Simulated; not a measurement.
# CaAl2Ge2, PBE with spin-orbit coupling: a self-consistent calculation at fixed positions

Program: an electronic-structure code (development build), plane waves with its own PAW datasets. The cell is a known structure type with other elements put in, then strained and with its atoms displaced. It was generated, and needn't be a real material.

## Input

Lengths are in Å, energies in eV and positions fractional. Keys for the starting density, mixing and convergence are left out.

```yaml
crystal:
  lattice:
    - [2.135646, 3.637523, -0.014082]
    - [-2.125475, 3.631651, -0.045067]
    - [0.053605, -0.059079, 7.276258]
  atoms:
    - { symbol: Ca, position: [0.995454, 0.970634, 0.003251] }
    - { symbol: Al, position: [0.304893, 0.371018, 0.63916] }
    - { symbol: Al, position: [0.677354, 0.649947, 0.357929] }
    - { symbol: Ge, position: [0.308504, 0.303825, 0.269667] }
    - { symbol: Ge, position: [0.681486, 0.662772, 0.747137] }
kpoints:
  mp_grid: { grid: [5, 5, 3], shift: [0.0, 0.0, 0.0] }
magnetization:
  noncollinear: true
  spin_orbit: true
scf:
  occupations: { method: fermi_dirac }
hamiltonian:
  pseudopotentials: { kind: paw_fr }
  xc: pbe
basis:
  ecutwfc: 420
```

## Result

- Free energy: -11483.6694 eV per cell, -2296.7339 eV per atom (its zero depends on the PAW datasets)
- Energy extrapolated to zero smearing: -11483.6526 eV per cell
- Valence electrons: 44
- k-points at the start of the run: 38
- Spin: spinor wavefunctions, with every site's spin moment under 0.01 μB

Electrons near each atom are the smooth valence density's integral over a sphere (radii in Å: Ca 1.40, Al 1.40, Ge 1.40). The spheres may overlap, only waves up to 11 Å⁻¹ are summed, and the values aren't ionic charges.

| Atom | Electrons |
|---|---|
| Ca 1 | 8.45 |
| Al 2 | 2.04 |
| Al 3 | 2.04 |
| Ge 4 | 13.18 |
| Ge 5 | 13.13 |

Long-wave Fourier components of the smooth valence density, as its integral over the cell times exp(-iG·r), in electrons:

| h k l | d, Å | Re | Im |
|---|---|---|---|
| 0 0 1 | 7.275 | 4.05 | -0.09 |
| 1 0 0 | 3.680 | -2.65 | -0.12 |
| 0 1 0 | 3.671 | -4.06 | 0.29 |
| 0 0 2 | 3.638 | -15.1 | 1.98 |
| 1 1 0 | 3.634 | -8.76 | -0.58 |
| 0 1 -1 | 3.305 | 24.5 | 4.26 |
| 1 0 1 | 3.290 | -11.0 | 0.53 |
| 1 0 -1 | 3.278 | 24.6 | 1.89 |
| 1 1 -1 | 3.272 | -6.85 | -1.31 |
| 0 1 1 | 3.250 | -10.5 | 0.00 |
| 1 1 1 | 3.230 | 21.3 | 2.48 |
| 0 1 -2 | 2.611 | 10.4 | 2.16 |
| 1 0 2 | 2.593 | 13.7 | -0.76 |
| 1 1 -2 | 2.592 | 17.6 | 4.50 |

This state isn't known to be the ground state.
